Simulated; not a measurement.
# Zn2Se2Bi, Hartree-Fock: a self-consistent calculation at fixed positions

Program: an electronic-structure code (development build), plane waves with its own PAW datasets. The cell is a known structure type with other elements put in, then strained and with its atoms displaced. It was generated, and needn't be a real material.

## Input

Lengths are in Å, energies in eV and positions fractional. Keys for the starting density, mixing and convergence are left out.

```yaml
crystal:
  lattice:
    - [0.046704, 4.071801, -0.116467]
    - [4.059661, 0.046704, 0.16436]
    - [1.768125, 2.261247, -6.96318]
  atoms:
    - { symbol: Zn, position: [0.751282, 0.244227, 0.505407] }
    - { symbol: Zn, position: [0.237097, 0.754463, 0.500037] }
    - { symbol: Se, position: [0.35698, 0.359464, 0.277752] }
    - { symbol: Se, position: [0.654411, 0.649309, 0.708323] }
    - { symbol: Bi, position: [0.006836, 0.998909, 0.001334] }
kpoints:
  mp_grid: { grid: [3, 3, 2], shift: [0, 0, 0] }
magnetization:
  spin_polarized: false
scf:
  occupations: { method: fermi_dirac, width: 0.0203 }
hamiltonian:
  pseudopotentials: { kind: paw }
  xc: hf
basis:
  ecutwfc: 420
```

## Result

The hybrid ran on the mesh above. Its free energy and density were then corrected to a 5×5×3 mesh, by adding the change that a PBE run showed between the two meshes.

- Free energy: -29679.1439 eV per cell, -5935.8288 eV per atom (its zero depends on the PAW datasets)
- Valence electrons: 71
- k-points at the start of the run: 10
- Spin: not polarised

Electrons near each atom are the smooth valence density's integral over a sphere (radii in Å: Zn 1.40, Se 1.40, Bi 1.40). The spheres may overlap, only waves up to 11 Å⁻¹ are summed, and the values aren't ionic charges.

| Atom | Electrons |
|---|---|
| Zn 1 | 11.23 |
| Zn 2 | 11.24 |
| Se 3 | 15.12 |
| Se 4 | 15.20 |
| Bi 5 | 12.61 |

Long-wave Fourier components of the smooth valence density, as its integral over the cell times exp(-iG·r), in electrons:

| h k l | d, Å | Re | Im |
|---|---|---|---|
| 0 0 1 | 6.961 | -15.3 | -0.03 |
| 0 1 0 | 3.976 | -4.93 | 0.49 |
| 1 0 1 | 3.966 | -7.80 | -0.67 |
| 1 0 0 | 3.842 | -4.14 | 0.15 |
| 0 1 1 | 3.805 | -6.27 | -0.28 |
| 0 0 2 | 3.480 | 5.71 | -2.63 |
| 0 1 -1 | 3.183 | 27.7 | -1.35 |
| 1 0 2 | 3.151 | 29.3 | 0.53 |
| 1 0 -1 | 2.973 | 27.1 | -1.87 |
| 0 1 2 | 2.934 | 27.0 | 1.07 |
| 1 1 1 | 2.908 | 12.2 | -1.15 |
| 1 -1 0 | 2.832 | 12.1 | -1.08 |
| 1 -1 1 | 2.718 | 18.9 | -0.28 |
| 1 1 0 | 2.699 | 17.2 | 0.74 |

This state isn't known to be the ground state.
